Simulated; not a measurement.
# Pd4Ir2Ca4, PBEsol: a self-consistent calculation at fixed positions

Program: an electronic-structure code (development build), plane waves with its own PAW datasets. The cell is a known structure type with other elements put in, then strained and with its atoms displaced. It was generated, and needn't be a real material.

## Input

Lengths are in Å, energies in eV and positions fractional. Keys for the starting density, mixing and convergence are left out.

```yaml
crystal:
  lattice:
    - [-0.051218, 5.808498, 0.081144]
    - [5.062463, -2.948731, -0.003058]
    - [1.63388, -0.121267, -7.636089]
  atoms:
    - { symbol: Pd, position: [0.295018, 0.266426, 0.002066] }
    - { symbol: Pd, position: [0.997294, 0.752936, 0.501952] }
    - { symbol: Pd, position: [0.713974, 0.724119, 0.997093] }
    - { symbol: Pd, position: [0.99238, 0.248589, 0.499606] }
    - { symbol: Ir, position: [0.119492, 0.021866, 0.74109] }
    - { symbol: Ir, position: [0.880797, 0.010142, 0.259958] }
    - { symbol: Ca, position: [0.492263, 0.710368, 0.658679] }
    - { symbol: Ca, position: [0.776784, 0.29502, 0.856648] }
    - { symbol: Ca, position: [0.496525, 0.282506, 0.352751] }
    - { symbol: Ca, position: [0.207908, 0.702786, 0.143798] }
kpoints:
  mp_grid: { grid: [4, 4, 3], shift: [0.5, 0.5, 0.0] }
magnetization:
  spin_polarized: false
scf:
  occupations: { method: methfessel_paxton, width: 0.015 }
  lower_state_search: "off"
hamiltonian:
  pseudopotentials: { kind: paw }
  xc: pbesol
basis:
  ecutwfc: 420
```

## Result

- Free energy: -58401.8385 eV per cell, -5840.1839 eV per atom (its zero depends on the PAW datasets)
- Energy extrapolated to zero smearing: -58401.8384 eV per cell
- Valence electrons: 146
- k-points at the start of the run: 24
- Spin: not polarised

Electrons near each atom are the smooth valence density's integral over a sphere (radii in Å: Pd 1.40, Ir 1.40, Ca 1.40). The spheres may overlap, only waves up to 11 Å⁻¹ are summed, and the values aren't ionic charges.

| Atom | Electrons |
|---|---|
| Pd 1 | 17.36 |
| Pd 2 | 17.40 |
| Pd 3 | 17.33 |
| Pd 4 | 17.50 |
| Ir 5 | 15.92 |
| Ir 6 | 15.88 |
| Ca 7 | 8.44 |
| Ca 8 | 8.42 |
| Ca 9 | 8.44 |
| Ca 10 | 8.40 |

Long-wave Fourier components of the smooth valence density, as its integral over the cell times exp(-iG·r), in electrons:

| h k l | d, Å | Re | Im |
|---|---|---|---|
| 0 0 1 | 7.646 | -1.00 | 0.60 |
| 1 -1 0 | 5.029 | 39.2 | -0.28 |
| 1 0 0 | 4.979 | 31.0 | 0.82 |
| 0 1 0 | 4.933 | 16.1 | -3.02 |
| 0 1 1 | 4.588 | -7.01 | 0.08 |
| 1 -1 -1 | 4.471 | 10.7 | -3.62 |
| 1 0 1 | 4.329 | -20.8 | -1.08 |
| 1 0 -1 | 4.032 | -32.7 | 0.30 |
| 1 -1 1 | 3.976 | 22.7 | -0.04 |
| 0 0 2 | 3.823 | 22.8 | 0.36 |
| 0 1 -1 | 3.810 | -5.68 | 0.73 |
| 0 1 2 | 3.368 | -0.97 | 1.69 |
| 1 -1 -2 | 3.249 | 0.63 | -4.05 |
| 1 0 2 | 3.153 | -7.34 | 0.17 |

This state isn't known to be the ground state.
